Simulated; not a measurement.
# Se4Na2Fe2, r2SCAN: a self-consistent calculation at fixed positions

Program: an electronic-structure code (development build), plane waves with its own PAW datasets. The cell is a known structure type with other elements put in, then strained and with its atoms displaced. It was generated, and needn't be a real material.

## Input

Lengths are in Å, energies in eV and positions fractional. Keys for the starting density, mixing and convergence are left out.

```yaml
crystal:
  lattice:
    - [0.04214, -0.009392, 5.533916]
    - [6.570323, -0.031158, 0.048773]
    - [3.237096, 5.504055, -2.75199]
  atoms:
    - { symbol: Se, position: [0.867781, 0.087087, 0.232969] }
    - { symbol: Se, position: [0.654897, 0.916385, 0.789431] }
    - { symbol: Se, position: [0.128503, 0.305099, 0.775265] }
    - { symbol: Se, position: [0.375446, 0.663526, 0.252951] }
    - { symbol: Na, position: [0.279521, 0.719231, 0.544326] }
    - { symbol: Na, position: [0.713946, 0.281953, 0.429225] }
    - { symbol: Fe, position: [2.5e-05, 0.003458, 0.000996] }
    - { symbol: Fe, position: [0.505676, 0.99968, 0.008429] }
kpoints:
  mp_grid: { grid: [4, 3, 3], shift: [0.0, 0.5, 0.5] }
magnetization:
  spin_polarized: false
scf:
  occupations: { method: methfessel_paxton, width: 0.0281 }
  lower_state_search: "off"
hamiltonian:
  pseudopotentials: { kind: paw }
  xc: r2scan
basis:
  ecutwfc: 500
```

## Result

- Free energy: -33863.4965 eV per cell, -4232.9371 eV per atom (its zero depends on the PAW datasets)
- Energy extrapolated to zero smearing: -33863.4963 eV per cell
- Valence electrons: 114
- k-points at the start of the run: 19
- Spin: not polarised

Electrons near each atom are the smooth valence density's integral over a sphere (radii in Å: Se 1.40, Na 1.40, Fe 1.40). The spheres may overlap, only waves up to 11 Å⁻¹ are summed, and the values aren't ionic charges.

| Atom | Electrons |
|---|---|
| Se 1 | 15.23 |
| Se 2 | 15.28 |
| Se 3 | 15.21 |
| Se 4 | 15.13 |
| Na 5 | 8.45 |
| Na 6 | 8.49 |
| Fe 7 | 16.15 |
| Fe 8 | 15.95 |

Long-wave Fourier components of the smooth valence density, as its integral over the cell times exp(-iG·r), in electrons:

| h k l | d, Å | Re | Im |
|---|---|---|---|
| 0 1 0 | 5.668 | 37.8 | -1.72 |
| 0 1 1 | 5.620 | 40.8 | -0.28 |
| 0 0 1 | 5.515 | 20.7 | -2.69 |
| 1 0 -1 | 4.952 | -0.75 | 0.02 |
| 1 0 0 | 4.939 | -1.85 | 2.29 |
| 1 1 0 | 4.264 | 16.5 | 1.26 |
| 1 -1 -1 | 4.201 | 14.5 | 0.03 |
| 1 1 -1 | 3.388 | -16.5 | 44.8 |
| 1 1 1 | 3.359 | -15.9 | -42.8 |
| 1 -1 0 | 3.348 | -8.91 | 45.2 |
| 1 -1 -2 | 3.336 | -9.81 | -41.6 |
| 0 2 1 | 3.285 | 1.05 | -0.53 |
| 0 1 -1 | 3.221 | 24.7 | -3.34 |
| 0 1 2 | 3.195 | 20.5 | 1.96 |

This state isn't known to be the ground state.
